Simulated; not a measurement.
# As4Fe2Li2O6Cd2Si2, PBE: a self-consistent calculation at fixed positions

Program: an electronic-structure code (development build), plane waves with its own PAW datasets. The cell is a stack of two films. It was generated, and needn't be a real material.

## Input

Lengths are in Å, energies in eV and positions fractional. Keys for the starting density, mixing and convergence are left out.

```yaml
crystal:
  lattice:
    - [5.814755, 0.000115, -0.002595]
    - [2.483871, -4.752207, 0.003121]
    - [-0.004747, -0.009482, 10.642583]
  atoms:
    - { symbol: As, position: [0.653523, 0.863834, 0.177258] }
    - { symbol: As, position: [0.273621, 0.579371, 0.339338] }
    - { symbol: As, position: [0.879358, 0.2948, 0.471468] }
    - { symbol: As, position: [0.032132, 0.196135, 0.032217] }
    - { symbol: Fe, position: [0.186885, 0.373288, 0.543737] }
    - { symbol: Fe, position: [0.581702, 0.673873, 0.396035] }
    - { symbol: Li, position: [0.961177, 0.985253, 0.258143] }
    - { symbol: Li, position: [0.344324, 0.28814, 0.110649] }
    - { symbol: O, position: [0.268348, 0.484444, 0.93268] }
    - { symbol: O, position: [0.869695, 0.111005, 0.932675] }
    - { symbol: O, position: [0.484788, 0.894092, 0.932103] }
    - { symbol: O, position: [0.472905, 0.510137, 0.7677] }
    - { symbol: O, position: [0.880557, 0.884672, 0.766719] }
    - { symbol: O, position: [0.258512, 0.106566, 0.771249] }
    - { symbol: Cd, position: [0.871185, 0.495771, 0.701747] }
    - { symbol: Cd, position: [0.19497, 0.835749, 0.62634] }
    - { symbol: Si, position: [0.533917, 0.167948, 0.841318] }
    - { symbol: Si, position: [0.204867, 0.838063, 0.856151] }
kpoints:
  mp_grid: { grid: [4, 4, 2], shift: [0.0, 0.5, 0.5] }
magnetization:
  spin_polarized: false
scf:
  occupations: { method: fermi_dirac }
  lower_state_search: "off"
hamiltonian:
  pseudopotentials: { kind: paw }
  xc: pbe
basis:
  ecutwfc: 420
```

## Result

- Free energy: -49970.0256 eV per cell, -2776.1125 eV per atom (its zero depends on the PAW datasets)
- Energy extrapolated to zero smearing: -49969.8355 eV per cell
- Valence electrons: 182
- k-points at the start of the run: 16
- Spin: not polarised

Electrons near each atom are the smooth valence density's integral over a sphere (radii in Å: As 1.40, Fe 1.40, Li 1.40, O 0.95, Cd 1.40, Si 1.40). The spheres may overlap, only waves up to 11 Å⁻¹ are summed, and the values aren't ionic charges.

| Atom | Electrons |
|---|---|
| As 1 | 13.81 |
| As 2 | 14.10 |
| As 3 | 14.44 |
| As 4 | 14.80 |
| Fe 5 | 15.76 |
| Fe 6 | 15.83 |
| Li 7 | 2.98 |
| Li 8 | 3.09 |
| O 9 | 5.64 |
| O 10 | 5.89 |
| O 11 | 5.63 |
| O 12 | 5.70 |
| O 13 | 5.65 |
| O 14 | 5.73 |
| Cd 15 | 18.84 |
| Cd 16 | 18.88 |
| Si 17 | 4.21 |
| Si 18 | 4.48 |

Long-wave Fourier components of the smooth valence density, as its integral over the cell times exp(-iG·r), in electrons:

| h k l | d, Å | Re | Im |
|---|---|---|---|
| 0 0 1 | 10.643 | -23.7 | 22.0 |
| 0 0 2 | 5.321 | 3.14 | -1.33 |
| 1 0 0 | 5.153 | 18.7 | -13.5 |
| 1 1 0 | 4.762 | 0.15 | -28.2 |
| 0 1 0 | 4.752 | -16.7 | 6.13 |
| 1 0 -1 | 4.641 | -17.5 | -12.6 |
| 1 0 1 | 4.635 | 4.39 | 31.9 |
| 1 1 1 | 4.347 | -0.56 | 14.0 |
| 1 1 -1 | 4.346 | -14.8 | 6.27 |
| 0 1 1 | 4.342 | 40.8 | -13.6 |
| 0 1 -1 | 4.336 | 25.3 | -7.56 |
| 1 0 -2 | 3.705 | 18.2 | 11.6 |
| 1 0 2 | 3.699 | 8.89 | -36.3 |
| 1 1 2 | 3.549 | 0.56 | 1.22 |

This state isn't known to be the ground state.
